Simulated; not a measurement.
# SeAs2K4, a composed functional: a self-consistent calculation at fixed positions

Program: an electronic-structure code (development build), plane waves with its own PAW datasets. The cell is a known structure type with other elements put in, then strained and with its atoms displaced. It was generated, and needn't be a real material.

## Input

Lengths are in Å, energies in eV and positions fractional. Keys for the starting density, mixing and convergence are left out.

```yaml
crystal:
  lattice:
    - [2.862497, 4.930081, -0.02288]
    - [-2.892709, 4.947524, -0.024094]
    - [-2.880694, 1.611541, 9.117469]
  atoms:
    - { symbol: Se, position: [0.006964, 0.99514, 0.002123] }
    - { symbol: As, position: [0.103784, 0.816603, 0.268382] }
    - { symbol: As, position: [0.910029, 0.171136, 0.723715] }
    - { symbol: K, position: [0.386648, 0.231527, 0.157857] }
    - { symbol: K, position: [0.61476, 0.775331, 0.838057] }
    - { symbol: K, position: [0.21697, 0.588268, 0.634094] }
    - { symbol: K, position: [0.781946, 0.425308, 0.375561] }
kpoints:
  mp_grid: { grid: [3, 3, 1], shift: [0, 0, 0] }
magnetization:
  spin_polarized: false
scf:
  occupations: { method: gaussian, width: 0.0119 }
hamiltonian:
  pseudopotentials: { kind: paw }
  xc:
    exchange: pbe
    correlation: pbe
    exx: { coeff: 0.148, omega: 0.263 }
basis:
  ecutwfc: 420
```

## Result

The hybrid ran on the mesh above. Its free energy and density were then corrected to a 4×4×2 mesh, by adding the change that a PBE run showed between the two meshes.

- Free energy: -21338.8069 eV per cell, -3048.4010 eV per atom (its zero depends on the PAW datasets)
- Valence electrons: 82
- k-points at the start of the run: 5
- Spin: not polarised

Electrons near each atom are the smooth valence density's integral over a sphere (radii in Å: Se 1.40, As 1.40, K 1.40). The spheres may overlap, only waves up to 11 Å⁻¹ are summed, and the values aren't ionic charges.

| Atom | Electrons |
|---|---|
| Se 1 | 15.03 |
| As 2 | 13.93 |
| As 3 | 13.89 |
| K 4 | 7.83 |
| K 5 | 7.83 |
| K 6 | 7.84 |
| K 7 | 7.85 |

Long-wave Fourier components of the smooth valence density, as its integral over the cell times exp(-iG·r), in electrons:

| h k l | d, Å | Re | Im |
|---|---|---|---|
| 0 0 1 | 9.126 | 8.72 | 0.15 |
| 0 1 1 | 4.901 | 27.7 | 1.44 |
| 1 0 0 | 4.876 | 27.1 | -1.46 |
| 1 1 0 | 4.868 | 29.8 | -0.18 |
| 0 1 0 | 4.692 | 14.8 | 1.27 |
| 1 0 -1 | 4.670 | 15.5 | -1.59 |
| 1 1 1 | 4.631 | 12.5 | 0.63 |
| 0 0 2 | 4.563 | -17.3 | -1.66 |
| 1 1 -1 | 4.023 | -7.49 | 0.82 |
| 0 1 2 | 4.020 | -8.46 | -2.13 |
| 1 0 1 | 4.008 | -8.32 | -0.69 |
| 0 1 -1 | 3.696 | 12.7 | -0.29 |
| 1 0 -2 | 3.684 | 13.0 | 2.21 |
| 1 1 2 | 3.650 | 11.8 | -2.58 |

This state isn't known to be the ground state.
